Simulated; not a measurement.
# F6Rb2Th, PBE: a self-consistent calculation at fixed positions

Program: an electronic-structure code (development build), plane waves with its own PAW datasets. The cell is disordered. It was generated, and needn't be a real material.

## Input

Lengths are in Å, energies in eV and positions fractional. Keys for the starting density, mixing and convergence are left out.

```yaml
crystal:
  lattice:
    - [4.902433, -0.826681, -0.365289]
    - [-0.122793, 5.728955, 0.150985]
    - [-0.03477, 0.23247, 5.8577]
  atoms:
    - { symbol: F, position: [0.950324, 0.976725, 0.338385] }
    - { symbol: F, position: [0.735006, 0.958594, 0.543048] }
    - { symbol: F, position: [0.483116, 0.10877, 0.026297] }
    - { symbol: Rb, position: [0.666053, 0.576958, 0.154128] }
    - { symbol: Rb, position: [0.243192, 0.713378, 0.634024] }
    - { symbol: F, position: [0.465935, 0.324313, 0.789164] }
    - { symbol: F, position: [0.595346, 0.124802, 0.338501] }
    - { symbol: F, position: [0.720229, 0.621961, 0.604608] }
    - { symbol: Th, position: [0.979695, 0.147007, 0.913112] }
kpoints:
  mp_grid: { grid: [4, 3, 3], shift: [0.5, 0.5, 0.5] }
magnetization:
  spin_polarized: false
scf:
  occupations: { method: fermi_dirac }
  lower_state_search: "off"
hamiltonian:
  pseudopotentials: { kind: paw }
  xc: pbe
basis:
  ecutwfc: 420
```

## Result

- Free energy: -24613.1288 eV per cell, -2734.7921 eV per atom (its zero depends on the PAW datasets)
- Energy extrapolated to zero smearing: -24613.0365 eV per cell
- Valence electrons: 72
- k-points at the start of the run: 18
- Spin: not polarised

Electrons near each atom are the smooth valence density's integral over a sphere (radii in Å: F 0.96, Rb 1.40, Th 1.40). The spheres may overlap, only waves up to 11 Å⁻¹ are summed, and the values aren't ionic charges.

| Atom | Electrons |
|---|---|
| F 1 | 6.71 |
| F 2 | 6.69 |
| F 3 | 6.71 |
| Rb 4 | 7.52 |
| Rb 5 | 7.54 |
| F 6 | 6.70 |
| F 7 | 6.64 |
| F 8 | 6.68 |
| Th 9 | 8.33 |

Long-wave Fourier components of the smooth valence density, as its integral over the cell times exp(-iG·r), in electrons:

| h k l | d, Å | Re | Im |
|---|---|---|---|
| 0 0 1 | 5.833 | -4.18 | 3.72 |
| 0 1 0 | 5.622 | 12.1 | -3.94 |
| 1 0 0 | 4.882 | -9.57 | 16.4 |
| 0 1 1 | 4.155 | -3.25 | -23.4 |
| 1 -1 0 | 4.076 | 8.04 | -3.91 |
| 0 1 -1 | 3.949 | -1.70 | -5.61 |
| 1 0 -1 | 3.889 | -11.0 | -6.37 |
| 1 0 1 | 3.613 | 4.13 | -8.82 |
| 1 -1 -1 | 3.509 | 0.76 | -7.83 |
| 1 1 0 | 3.390 | 3.68 | 10.7 |
| 1 -1 1 | 3.196 | -1.28 | -4.38 |
| 1 1 -1 | 2.958 | -2.77 | -6.91 |
| 0 0 2 | 2.917 | 1.19 | -2.08 |
| 1 1 1 | 2.905 | -1.97 | -5.81 |

This state isn't known to be the ground state.
